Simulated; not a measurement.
# Au4Sb4Se4S, LDA: a self-consistent calculation at fixed positions

Program: an electronic-structure code (development build), plane waves with its own PAW datasets. The cell is a crystal's, with a point defect. It was generated, and needn't be a real material.

## Input

Lengths are in Å, energies in eV and positions fractional. Keys for the starting density, mixing and convergence are left out.

```yaml
crystal:
  lattice:
    - [6.702059, -0.188057, -0.016535]
    - [-0.188057, 6.837004, 0.096935]
    - [-0.016535, 0.096935, 6.704621]
  atoms:
    - { symbol: Au, position: [0.998826, 0.986623, 0.980427] }
    - { symbol: Au, position: [0.506928, 0.006036, 0.494907] }
    - { symbol: Au, position: [0.499683, 0.495833, 0.000533] }
    - { symbol: Au, position: [0.001931, 0.515437, 0.505654] }
    - { symbol: Sb, position: [0.621743, 0.606414, 0.621655] }
    - { symbol: Sb, position: [0.865474, 0.37918, 0.107049] }
    - { symbol: Sb, position: [0.107305, 0.884426, 0.379733] }
    - { symbol: Sb, position: [0.375248, 0.106582, 0.893771] }
    - { symbol: Se, position: [0.394769, 0.373641, 0.387472] }
    - { symbol: Se, position: [0.116275, 0.609808, 0.888745] }
    - { symbol: Se, position: [0.876064, 0.102541, 0.627014] }
    - { symbol: Se, position: [0.602109, 0.864344, 0.101542] }
    - { symbol: S, position: [0.766478, 0.669934, 0.303624] }
kpoints:
  mp_grid: { grid: [3, 3, 3], shift: [0.0, 0.0, 0.0] }
magnetization:
  spin_polarized: false
scf:
  occupations: { method: fermi_dirac, width: 0.0107 }
  lower_state_search: "off"
hamiltonian:
  pseudopotentials: { kind: paw }
  xc: lda
total_charge: -1
basis:
  ecutwfc: 420
```

## Result

- Free energy: -99192.0231 eV per cell, -7630.1556 eV per atom (its zero depends on the PAW datasets)
- Energy extrapolated to zero smearing: -99192.0224 eV per cell
- Valence electrons: 207
- k-points at the start of the run: 14
- Spin: not polarised

Electrons near each atom are the smooth valence density's integral over a sphere (radii in Å: Au 1.40, Sb 1.40, Se 1.40, S 1.32). The spheres may overlap, only waves up to 11 Å⁻¹ are summed, and the values aren't ionic charges.

| Atom | Electrons |
|---|---|
| Au 1 | 17.89 |
| Au 2 | 17.83 |
| Au 3 | 17.94 |
| Au 4 | 17.98 |
| Sb 5 | 13.21 |
| Sb 6 | 13.10 |
| Sb 7 | 13.06 |
| Sb 8 | 13.10 |
| Se 9 | 14.94 |
| Se 10 | 14.95 |
| Se 11 | 14.95 |
| Se 12 | 15.21 |
| S 13 | 5.82 |

Long-wave Fourier components of the smooth valence density, as its integral over the cell times exp(-iG·r), in electrons:

| h k l | d, Å | Re | Im |
|---|---|---|---|
| 0 1 0 | 6.827 | -2.32 | 7.18 |
| 0 0 1 | 6.702 | 1.36 | -0.92 |
| 1 0 0 | 6.694 | -1.26 | 7.31 |
| 1 -1 0 | 4.918 | 5.06 | -5.25 |
| 0 1 1 | 4.852 | 3.30 | 6.77 |
| 1 0 -1 | 4.745 | -3.22 | -9.79 |
| 1 0 1 | 4.728 | 1.56 | 4.35 |
| 0 1 -1 | 4.716 | -3.02 | 0.11 |
| 1 1 0 | 4.653 | -2.07 | 4.79 |
| 1 -1 -1 | 4.010 | 21.5 | 6.26 |
| 1 -1 1 | 3.922 | 11.0 | -0.78 |
| 1 1 1 | 3.852 | 17.0 | -0.12 |
| 1 1 -1 | 3.792 | 21.3 | -11.4 |
| 0 2 0 | 3.413 | 59.6 | -2.23 |

This state isn't known to be the ground state.
